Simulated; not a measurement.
# Ga8Sr4, a composed functional: a self-consistent calculation at fixed positions

Program: an electronic-structure code (development build), plane waves with its own PAW datasets. The cell is a known structure type with other elements put in, at an estimated volume, with no exact symmetry. It was generated, and needn't be a real material.

## Input

Lengths are in Å, energies in eV and positions fractional. Keys for the starting density, mixing and convergence are left out.

```yaml
crystal:
  lattice:
    - [4.47779508, 0.06955499, -0.13302188]
    - [-2.17866186, 3.97609422, 0.17910003]
    - [-0.54541215, 0.53305031, 19.25152399]
  atoms:
    - { symbol: Ga, position: [0.343695, 0.641927, 0.16044] }
    - { symbol: Ga, position: [0.665026, 0.351839, 0.672737] }
    - { symbol: Ga, position: [0.323897, 0.661084, 0.339784] }
    - { symbol: Ga, position: [0.651108, 0.34931, 0.838756] }
    - { symbol: Sr, position: [0.013502, 0.985421, 0.997809] }
    - { symbol: Sr, position: [0.991087, 0.977321, 0.499803] }
    - { symbol: Ga, position: [0.365491, 0.673958, 0.613] }
    - { symbol: Ga, position: [0.686932, 0.287805, 0.12628] }
    - { symbol: Ga, position: [0.333408, 0.665323, 0.883319] }
    - { symbol: Ga, position: [0.660536, 0.323485, 0.388479] }
    - { symbol: Sr, position: [0.006178, 0.970977, 0.256642] }
    - { symbol: Sr, position: [0.982411, 0.969276, 0.752354] }
kpoints:
  mp_grid: { grid: [5, 5, 1], shift: [0.5, 0.0, 0.5] }
magnetization:
  spin_polarized: false
scf:
  occupations: { method: gaussian, width: 0.1069 }
  lower_state_search: "off"
hamiltonian:
  pseudopotentials: { kind: paw }
  xc: { exchange: { rpw86: 0.3, pbe: 0.7 }, correlation: pbe }
basis:
  ecutwfc: 420
```

## Result

- Free energy: -44562.7019 eV per cell, -3713.5585 eV per atom (its zero depends on the PAW datasets)
- Energy extrapolated to zero smearing: -44562.6706 eV per cell
- Valence electrons: 144
- k-points at the start of the run: 13
- Spin: not polarised

Electrons near each atom are the smooth valence density's integral over a sphere (radii in Å: Ga 1.40, Sr 1.40). The spheres may overlap, only waves up to 11 Å⁻¹ are summed, and the values aren't ionic charges.

| Atom | Electrons |
|---|---|
| Ga 1 | 11.91 |
| Ga 2 | 11.91 |
| Ga 3 | 11.92 |
| Ga 4 | 11.92 |
| Sr 5 | 7.92 |
| Sr 6 | 7.94 |
| Ga 7 | 11.85 |
| Ga 8 | 11.88 |
| Ga 9 | 11.88 |
| Ga 10 | 11.86 |
| Sr 11 | 8.10 |
| Sr 12 | 8.11 |

Long-wave Fourier components of the smooth valence density, as its integral over the cell times exp(-iG·r), in electrons:

| h k l | d, Å | Re | Im |
|---|---|---|---|
| 0 0 1 | 19.203 | -0.49 | 0.20 |
| 0 0 2 | 9.602 | -18.2 | 2.12 |
| 0 0 3 | 6.401 | -2.65 | -1.48 |
| 0 0 4 | 4.801 | -40.0 | 3.49 |
| 0 1 0 | 4.005 | -17.5 | 2.66 |
| 0 1 1 | 3.966 | 4.00 | -3.93 |
| 1 0 0 | 3.959 | -19.3 | 1.31 |
| 1 0 -1 | 3.897 | 8.72 | 1.49 |
| 0 1 -1 | 3.876 | -3.00 | 0.70 |
| 1 0 1 | 3.859 | -6.18 | -3.41 |
| 1 -1 0 | 3.850 | -14.7 | -0.28 |
| 0 0 5 | 3.841 | -0.79 | 4.55 |
| 1 -1 -1 | 3.833 | -10.8 | -3.41 |
| 0 1 2 | 3.773 | 8.33 | 0.02 |

This state isn't known to be the ground state.
